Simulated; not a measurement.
# Li2Br8Ta2, PBEsol: a self-consistent calculation at fixed positions

Program: an electronic-structure code (development build), plane waves with its own PAW datasets. The cell is a known structure type with other elements put in, then strained and with its atoms displaced. It was generated, and needn't be a real material.

## Input

Lengths are in Å, energies in eV and positions fractional. Keys for the starting density, mixing and convergence are left out.

```yaml
crystal:
  lattice:
    - [0.108996, 6.586727, 0.085832]
    - [6.502454, 0.108996, -0.126076]
    - [3.434112, 3.260456, -6.677067]
  atoms:
    - { symbol: Li, position: [0.381267, 0.142866, 0.741966] }
    - { symbol: Li, position: [0.630118, 0.873805, 0.263566] }
    - { symbol: Br, position: [0.847263, 0.671292, 0.098436] }
    - { symbol: Br, position: [0.160806, 0.047401, 0.592389] }
    - { symbol: Br, position: [0.535412, 0.230225, 0.086965] }
    - { symbol: Br, position: [0.718581, 0.369019, 0.590125] }
    - { symbol: Br, position: [0.106864, 0.327078, 0.901712] }
    - { symbol: Br, position: [0.828869, 0.971008, 0.421409] }
    - { symbol: Br, position: [0.472611, 0.773561, 0.90669] }
    - { symbol: Br, position: [0.258342, 0.6091, 0.411807] }
    - { symbol: Ta, position: [0.851011, 0.619969, 0.760921] }
    - { symbol: Ta, position: [0.127178, 0.391933, 0.24163] }
kpoints:
  mp_grid: { grid: [3, 3, 3], shift: [0.5, 0.0, 0.5] }
magnetization:
  spin_polarized: false
scf:
  occupations: { method: gaussian, width: 0.2455 }
  lower_state_search: "off"
hamiltonian:
  pseudopotentials: { kind: paw }
  xc: pbesol
basis:
  ecutwfc: 420
```

## Result

- Free energy: -41918.1125 eV per cell, -3493.1760 eV per atom (its zero depends on the PAW datasets)
- Energy extrapolated to zero smearing: -41917.9749 eV per cell
- Valence electrons: 88
- k-points at the start of the run: 14
- Spin: not polarised

Electrons near each atom are the smooth valence density's integral over a sphere (radii in Å: Li 1.40, Br 1.40, Ta 1.40). The spheres may overlap, only waves up to 11 Å⁻¹ are summed, and the values aren't ionic charges.

| Atom | Electrons |
|---|---|
| Li 1 | 3.13 |
| Li 2 | 2.99 |
| Br 3 | 6.10 |
| Br 4 | 6.08 |
| Br 5 | 6.10 |
| Br 6 | 6.10 |
| Br 7 | 6.11 |
| Br 8 | 6.12 |
| Br 9 | 6.13 |
| Br 10 | 6.09 |
| Ta 11 | 10.84 |
| Ta 12 | 10.79 |

Long-wave Fourier components of the smooth valence density, as its integral over the cell times exp(-iG·r), in electrons:

| h k l | d, Å | Re | Im |
|---|---|---|---|
| 0 0 1 | 6.651 | 0.40 | 0.70 |
| 1 0 0 | 5.964 | 10.9 | 2.51 |
| 0 1 1 | 5.930 | -11.4 | 1.91 |
| 1 0 1 | 5.837 | -13.2 | 0.20 |
| 0 1 0 | 5.749 | -13.4 | -0.81 |
| 1 1 1 | 4.704 | 0.72 | -1.55 |
| 1 -1 0 | 4.547 | 1.38 | 1.04 |
| 1 1 2 | 3.857 | 19.8 | 0.06 |
| 1 -1 -1 | 3.837 | -19.1 | -2.14 |
| 1 1 0 | 3.824 | -18.8 | -0.46 |
| 0 1 2 | 3.731 | 1.00 | -1.21 |
| 1 0 -1 | 3.725 | 2.02 | 1.42 |
| 1 -1 1 | 3.675 | 16.7 | 1.14 |
| 1 0 2 | 3.632 | -1.51 | 0.83 |

This state isn't known to be the ground state.
